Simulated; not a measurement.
# Rb, r2SCAN: a self-consistent calculation at fixed positions

Program: an electronic-structure code (development build), plane waves with its own PAW datasets. The system is an isolated atom, molecule or cluster in a periodic box.

## Input

Lengths are in Å, energies in eV and positions fractional. Keys for the starting density, mixing and convergence are left out.

```yaml
crystal:
  lattice:
    - [10.469839, 0.0, 0.0]
    - [0.0, 10.469839, 0.0]
    - [0.0, 0.0, 10.469839]
  atoms:
    - { symbol: Rb, position: [0.5, 0.5, 0.5], spin: 1.0 }
kpoints:
  mp_grid: { grid: [1, 1, 1], shift: [0.0, 0.0, 0.0] }
magnetization:
  spin_polarized: true
scf:
  occupations: { method: fermi_dirac }
hamiltonian:
  pseudopotentials: { kind: paw }
  xc: r2scan
basis:
  ecutwfc: 500
```

## Result

- Free energy: -3277.3342 eV per cell, -3277.3342 eV per atom (its zero depends on the PAW datasets)
- Energy extrapolated to zero smearing: -3277.3254 eV per cell
- Valence electrons: 9
- k-points at the start of the run: 1
- Spin: collinear
- Total spin moment of the cell: about 1.0 μB

Electrons near each atom are the smooth valence density's integral over a sphere (radii in Å: Rb 1.40). The spheres may overlap, only waves up to 11 Å⁻¹ are summed, and the values aren't ionic charges. The spin moments are the program's own, from other spheres that don't overlap.

| Atom | Electrons | Spin moment, μB |
|---|---|---|
| Rb 1 | 7.43 | 0.88 |

Long-wave Fourier components of the smooth valence density, as its integral over the cell times exp(-iG·r), in electrons:

| h k l | d, Å | Re | Im |
|---|---|---|---|
| 0 0 1 | 10.470 | -8.13 | 0.00 |
| 0 1 0 | 10.470 | -8.13 | 0.00 |
| 1 0 0 | 10.470 | -8.13 | 0.00 |
| 0 1 1 | 7.403 | 7.48 | 0.00 |
| 0 1 -1 | 7.403 | 7.48 | 0.00 |
| 1 0 1 | 7.403 | 7.48 | 0.00 |
| 1 0 -1 | 7.403 | 7.48 | 0.00 |
| 1 1 0 | 7.403 | 7.48 | 0.00 |
| 1 -1 0 | 7.403 | 7.48 | 0.00 |
| 1 1 1 | 6.045 | -6.97 | 0.00 |
| 1 1 -1 | 6.045 | -6.97 | 0.00 |
| 1 -1 1 | 6.045 | -6.97 | 0.00 |
| 1 -1 -1 | 6.045 | -6.97 | 0.00 |
| 0 0 2 | 5.235 | 6.55 | 0.00 |

This state isn't known to be the ground state.
